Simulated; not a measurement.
# Ni2Se4, a composed functional: a self-consistent calculation at fixed positions

Program: an electronic-structure code (development build), plane waves with its own PAW datasets. The cell is a known structure type with other elements put in, at an estimated volume. It was generated, and needn't be a real material.

## Input

Lengths are in Å, energies in eV and positions fractional. Keys for the starting density, mixing and convergence are left out.

```yaml
crystal:
  lattice:
    - [4.76014284, 0.0, 0.0]
    - [0.0, 5.74398243, 0.0]
    - [0.0, 0.0, 3.56088787]
  atoms:
    - { symbol: Ni, position: [0.0, 0.0, 0.0] }
    - { symbol: Ni, position: [0.5, 0.5, 0.5] }
    - { symbol: Se, position: [0.2148, 0.3692, 0.0] }
    - { symbol: Se, position: [0.7852, 0.6308, 0.0] }
    - { symbol: Se, position: [0.7148, 0.1308, 0.5] }
    - { symbol: Se, position: [0.2852, 0.8692, 0.5] }
kpoints:
  mp_grid: { grid: [4, 3, 5], shift: [0.5, 0.0, 0.0] }
magnetization:
  spin_polarized: false
scf:
  occupations: { method: cold, width: 0.2184 }
  lower_state_search: "off"
hamiltonian:
  pseudopotentials: { kind: paw }
  xc: { exchange: { rpw86: 0.45, slater: 0.55 }, correlation: pbe }
basis:
  ecutwfc: 420
```

## Result

- Free energy: -33263.1751 eV per cell, -5543.8625 eV per atom (its zero depends on the PAW datasets)
- Energy extrapolated to zero smearing: -33263.1625 eV per cell
- Valence electrons: 100
- k-points at the start of the run: 12
- Spin: not polarised

Electrons near each atom are the smooth valence density's integral over a sphere (radii in Å: Ni 1.38, Se 1.40). The spheres may overlap, only waves up to 11 Å⁻¹ are summed, and the values aren't ionic charges.

| Atom | Electrons |
|---|---|
| Ni 1 | 18.13 |
| Ni 2 | 18.13 |
| Se 3 | 15.11 |
| Se 4 | 15.11 |
| Se 5 | 15.11 |
| Se 6 | 15.11 |

Long-wave Fourier components of the smooth valence density, as its integral over the cell times exp(-iG·r), in electrons:

| h k l | d, Å | Re | Im |
|---|---|---|---|
| 1 1 0 | 3.665 | 22.3 | 0.00 |
| 1 -1 0 | 3.665 | 22.3 | 0.00 |
| 0 1 1 | 3.026 | -2.26 | 0.00 |
| 0 1 -1 | 3.026 | -2.26 | 0.00 |
| 0 2 0 | 2.872 | 23.6 | 0.00 |
| 1 0 1 | 2.851 | 35.7 | 0.00 |
| 1 0 -1 | 2.851 | 35.7 | 0.00 |
| 1 1 1 | 2.554 | -27.6 | 0.00 |
| 1 1 -1 | 2.554 | -27.6 | 0.00 |
| 1 -1 1 | 2.554 | 27.6 | 0.00 |
| 1 -1 -1 | 2.554 | 27.6 | 0.00 |
| 1 2 0 | 2.459 | 36.5 | 0.00 |
| 1 -2 0 | 2.459 | -36.5 | 0.00 |
| 2 0 0 | 2.380 | -9.37 | 0.00 |

This state isn't known to be the ground state.
